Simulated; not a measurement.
# In2Pt2, PBE: a self-consistent calculation at fixed positions

Program: an electronic-structure code (development build), plane waves with its own PAW datasets. The system is an isolated atom, molecule or cluster in a periodic box.

## Input

Lengths are in Å, energies in eV and positions fractional. Keys for the starting density, mixing and convergence are left out.

```yaml
crystal:
  lattice:
    - [13.272739, 0.0, 0.0]
    - [0.0, 9.872076, 0.0]
    - [0.0, 0.0, 11.765427]
  atoms:
    - { symbol: In, position: [0.452523048, 0.551293768, 0.391779647], spin: 0.25 }
    - { symbol: Pt, position: [0.357293861, 0.513623154, 0.581103657], spin: 0.25 }
    - { symbol: Pt, position: [0.642706139, 0.493439361, 0.415564365], spin: 0.25 }
    - { symbol: In, position: [0.547768604, 0.448706232, 0.608220353], spin: 0.25 }
kpoints:
  mp_grid: { grid: [1, 1, 1], shift: [0.0, 0.0, 0.0] }
magnetization:
  spin_polarized: true
scf:
  occupations: { method: gaussian, width: 0.1117 }
hamiltonian:
  pseudopotentials: { kind: paw }
  xc: pbe
basis:
  ecutwfc: 420
total_charge: 1
```

## Result

- Free energy: -36232.0052 eV per cell, -9058.0013 eV per atom (its zero depends on the PAW datasets)
- Energy extrapolated to zero smearing: -36231.9831 eV per cell
- Valence electrons: 61
- k-points at the start of the run: 1
- Spin: collinear
- Total spin moment of the cell: about 1.0 μB

Electrons near each atom are the smooth valence density's integral over a sphere (radii in Å: In 1.40, Pt 1.40). The spheres may overlap, only waves up to 11 Å⁻¹ are summed, and the values aren't ionic charges. The spin moments are the program's own, from other spheres that don't overlap.

| Atom | Electrons | Spin moment, μB |
|---|---|---|
| In 1 | 11.38 | 0.03 |
| Pt 2 | 16.74 | 0.31 |
| Pt 3 | 16.73 | 0.32 |
| In 4 | 11.35 | 0.04 |

Long-wave Fourier components of the smooth valence density, as its integral over the cell times exp(-iG·r), in electrons:

| h k l | d, Å | Re | Im |
|---|---|---|---|
| 1 0 0 | 13.273 | -45.2 | 0.02 |
| 0 0 1 | 11.765 | -49.0 | -0.32 |
| 0 1 0 | 9.872 | -56.6 | 0.75 |
| 1 0 1 | 8.804 | 44.6 | 0.32 |
| 1 0 -1 | 8.804 | 27.2 | -0.07 |
| 1 1 0 | 7.921 | 45.5 | -0.52 |
| 1 -1 0 | 7.921 | 38.1 | 0.41 |
| 0 1 1 | 7.562 | 49.0 | -0.32 |
| 0 1 -1 | 7.562 | 42.1 | -0.97 |
| 2 0 0 | 6.636 | 11.7 | -0.04 |
| 1 1 1 | 6.571 | -48.2 | 0.37 |
| 1 1 -1 | 6.571 | -24.3 | 0.25 |
| 1 -1 1 | 6.571 | -35.2 | -0.95 |
| 1 -1 -1 | 6.571 | -25.4 | -0.03 |

This state isn't known to be the ground state.
